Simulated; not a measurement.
# ZrGaNi2, a composed functional: a self-consistent calculation at fixed positions

Program: an electronic-structure code (development build), plane waves with its own PAW datasets. The cell is strained, with displaced atoms. It was generated, and needn't be a real material.

## Input

Lengths are in Å, energies in eV and positions fractional. Keys for the starting density, mixing and convergence are left out.

```yaml
crystal:
  lattice:
    - [-0.011758, 2.96524, 3.000407]
    - [3.109531, -0.104115, 3.092763]
    - [3.158425, 3.10649, -0.153008]
  atoms:
    - { symbol: Zr, position: [0.512904, 0.513908, 0.495575] }
    - { symbol: Ga, position: [0.02467, 0.964476, 0.020404] }
    - { symbol: Ni, position: [0.234873, 0.239892, 0.283137], spin: 2.0 }
    - { symbol: Ni, position: [0.719072, 0.775348, 0.755655], spin: 2.0 }
kpoints:
  mp_grid: { grid: [5, 5, 5], shift: [0, 0, 0] }
magnetization:
  spin_polarized: true
scf:
  occupations: { method: fermi_dirac }
hamiltonian:
  pseudopotentials: { kind: paw }
  xc:
    exchange: pbe
    correlation: pbe
    exx: { coeff: 0.14, omega: 0.319 }
basis:
  ecutwfc: 420
```

## Result

- Free energy: -19647.3526 eV per cell, -4911.8381 eV per atom (its zero depends on the PAW datasets)
- Energy extrapolated to zero smearing: -19647.3058 eV per cell
- Valence electrons: 61
- k-points at the start of the run: 63
- Spin: collinear, with every site's spin moment under 0.01 μB

Electrons near each atom are the smooth valence density's integral over a sphere (radii in Å: Zr 1.40, Ga 1.40, Ni 1.38). The spheres may overlap, only waves up to 11 Å⁻¹ are summed, and the values aren't ionic charges.

| Atom | Electrons |
|---|---|
| Zr 1 | 10.08 |
| Ga 2 | 12.14 |
| Ni 3 | 17.75 |
| Ni 4 | 17.76 |

Long-wave Fourier components of the smooth valence density, as the integral over the cell of the density times exp(-iG·r), in electrons:

| h k l | d, Å | Re | Im |
|---|---|---|---|
| 0 0 1 | 3.731 | 0.12 | -1.20 |
| 0 1 0 | 3.654 | 5.90 | 2.70 |
| 1 0 0 | 3.510 | 1.37 | -1.16 |
| 1 1 1 | 3.493 | 3.69 | 0.36 |
| 0 1 1 | 3.139 | -12.1 | 5.26 |
| 1 1 0 | 3.115 | -12.4 | -3.12 |
| 1 0 1 | 3.081 | -12.5 | -3.55 |
| 0 1 -1 | 2.282 | 33.8 | 3.86 |
| 1 0 -1 | 2.232 | 33.3 | 5.42 |
| 1 1 2 | 2.211 | 33.4 | -5.12 |
| 1 2 1 | 2.191 | 33.3 | -1.26 |
| 1 -1 0 | 2.187 | 32.3 | 1.56 |
| 2 1 1 | 2.109 | 32.1 | 0.33 |
| 1 1 -1 | 1.932 | 6.65 | 2.55 |

This state isn't known to be the ground state.
